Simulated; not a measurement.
# Os2As4, PBE: a self-consistent calculation at fixed positions

Program: an electronic-structure code (development build), plane waves with its own PAW datasets. The cell is a known structure type with other elements put in, then strained and with its atoms displaced. It was generated, and needn't be a real material.

## Input

Lengths are in Å, energies in eV and positions fractional. Keys for the starting density, mixing and convergence are left out.

```yaml
crystal:
  lattice:
    - [5.530463, -0.008613, 0.000816]
    - [-0.009695, 6.220826, -0.013571]
    - [0.000441, -0.006516, 2.985908]
  atoms:
    - { symbol: Os, position: [0.001566, 0.97531, 0.021404] }
    - { symbol: Os, position: [0.549357, 0.472312, 0.562338] }
    - { symbol: As, position: [0.161037, 0.354614, 0.933504] }
    - { symbol: As, position: [0.789178, 0.644204, 0.965809] }
    - { symbol: As, position: [0.739823, 0.129924, 0.543328] }
    - { symbol: As, position: [0.270421, 0.846912, 0.395289] }
kpoints:
  mp_grid: { grid: [3, 3, 6], shift: [0.5, 0.0, 0.0] }
magnetization:
  spin_polarized: false
scf:
  occupations: { method: fermi_dirac }
  lower_state_search: "off"
hamiltonian:
  pseudopotentials: { kind: paw }
  xc: pbe
basis:
  ecutwfc: 420
```

## Result

- Free energy: -42189.6433 eV per cell, -7031.6072 eV per atom (its zero depends on the PAW datasets)
- Energy extrapolated to zero smearing: -42189.6167 eV per cell
- Valence electrons: 92
- k-points at the start of the run: 28
- Spin: not polarised

Electrons near each atom are the smooth valence density's integral over a sphere (radii in Å: Os 1.40, As 1.40). The spheres may overlap, only waves up to 11 Å⁻¹ are summed, and the values aren't ionic charges.

| Atom | Electrons |
|---|---|
| Os 1 | 15.87 |
| Os 2 | 15.32 |
| As 3 | 14.10 |
| As 4 | 14.92 |
| As 5 | 14.67 |
| As 6 | 14.77 |

Long-wave Fourier components of the smooth valence density, as the integral over the cell of the density times exp(-iG·r), in electrons:

| h k l | d, Å | Re | Im |
|---|---|---|---|
| 0 1 0 | 6.221 | 0.43 | 0.89 |
| 1 0 0 | 5.530 | 8.20 | 5.65 |
| 1 -1 0 | 4.140 | 13.6 | -3.63 |
| 1 1 0 | 4.127 | 17.4 | -2.90 |
| 0 2 0 | 3.110 | 8.70 | 5.43 |
| 0 0 1 | 2.986 | 2.02 | 5.02 |
| 2 0 0 | 2.765 | -16.0 | -7.93 |
| 1 -2 0 | 2.715 | -34.4 | 2.75 |
| 1 2 0 | 2.707 | 32.7 | 6.73 |
| 0 1 -1 | 2.696 | -14.5 | 12.7 |
| 0 1 1 | 2.687 | 2.75 | -5.85 |
| 1 0 1 | 2.628 | 15.2 | -3.39 |
| 1 0 -1 | 2.627 | 30.6 | -1.37 |
| 2 -1 0 | 2.530 | 10.7 | 10.5 |

This state isn't known to be the ground state.
